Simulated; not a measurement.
# NaF6P, BLYP: a self-consistent calculation at fixed positions

Program: an electronic-structure code (development build), plane waves with its own PAW datasets. The cell is a slab in vacuum. It was generated, and needn't be a real material.

## Input

Lengths are in Å, energies in eV and positions fractional. Keys for the starting density, mixing and convergence are left out.

```yaml
crystal:
  lattice:
    - [5.400029, 0.0, 0.0]
    - [2.706028, -4.674124, 0.0]
    - [0.0, 0.0, 12.887259]
  atoms:
    - { symbol: Na, position: [0.626537, 0.657261, 0.13862] }
    - { symbol: F, position: [0.797828, 0.240253, 0.047125] }
    - { symbol: F, position: [0.42998, 0.461259, 0.245382] }
    - { symbol: F, position: [0.417787, 0.064329, 0.235735] }
    - { symbol: F, position: [0.824883, 0.811741, 0.047809] }
    - { symbol: F, position: [0.263365, 0.821815, 0.02209] }
    - { symbol: F, position: [0.004913, 0.449534, 0.234076] }
    - { symbol: P, position: [0.290011, 0.289235, 0.302882] }
kpoints:
  mp_grid: { grid: [4, 4, 1], shift: [0.5, 0.5, 0.0] }
magnetization:
  spin_polarized: false
scf:
  occupations: { method: gaussian, width: 0.0374 }
  lower_state_search: "off"
hamiltonian:
  pseudopotentials: { kind: paw }
  xc: blyp
basis:
  ecutwfc: 420
```

## Result

- Free energy: -7108.0843 eV per cell, -888.5105 eV per atom (its zero depends on the PAW datasets)
- Energy extrapolated to zero smearing: -7108.0765 eV per cell
- Valence electrons: 56
- k-points at the start of the run: 8
- Spin: not polarised

Electrons near each atom are the smooth valence density's integral over a sphere (radii in Å: Na 1.40, F 0.96, P 1.39). The spheres may overlap, only waves up to 11 Å⁻¹ are summed, and the values aren't ionic charges.

| Atom | Electrons |
|---|---|
| Na 1 | 8.58 |
| F 2 | 6.39 |
| F 3 | 6.79 |
| F 4 | 7.02 |
| F 5 | 6.42 |
| F 6 | 6.39 |
| F 7 | 6.82 |
| P 8 | 9.01 |

Long-wave Fourier components of the smooth valence density, as its integral over the cell times exp(-iG·r), in electrons:

| h k l | d, Å | Re | Im |
|---|---|---|---|
| 0 0 1 | 12.887 | 26.0 | -36.5 |
| 0 0 2 | 6.444 | -6.26 | -17.9 |
| 1 1 0 | 4.679 | -4.13 | -4.46 |
| 0 1 0 | 4.674 | -5.83 | 2.75 |
| 1 0 0 | 4.673 | -6.72 | 1.96 |
| 1 1 1 | 4.398 | 3.70 | 4.08 |
| 1 1 -1 | 4.398 | 8.41 | -14.8 |
| 0 1 1 | 4.394 | -0.28 | 18.6 |
| 0 1 -1 | 4.394 | 5.57 | 0.70 |
| 1 0 1 | 4.393 | -0.98 | 17.1 |
| 1 0 -1 | 4.393 | 2.57 | 0.73 |
| 0 0 3 | 4.296 | 5.19 | 3.42 |
| 1 1 2 | 3.786 | 8.08 | -1.84 |
| 1 1 -2 | 3.786 | 22.0 | -1.06 |

This state isn't known to be the ground state.
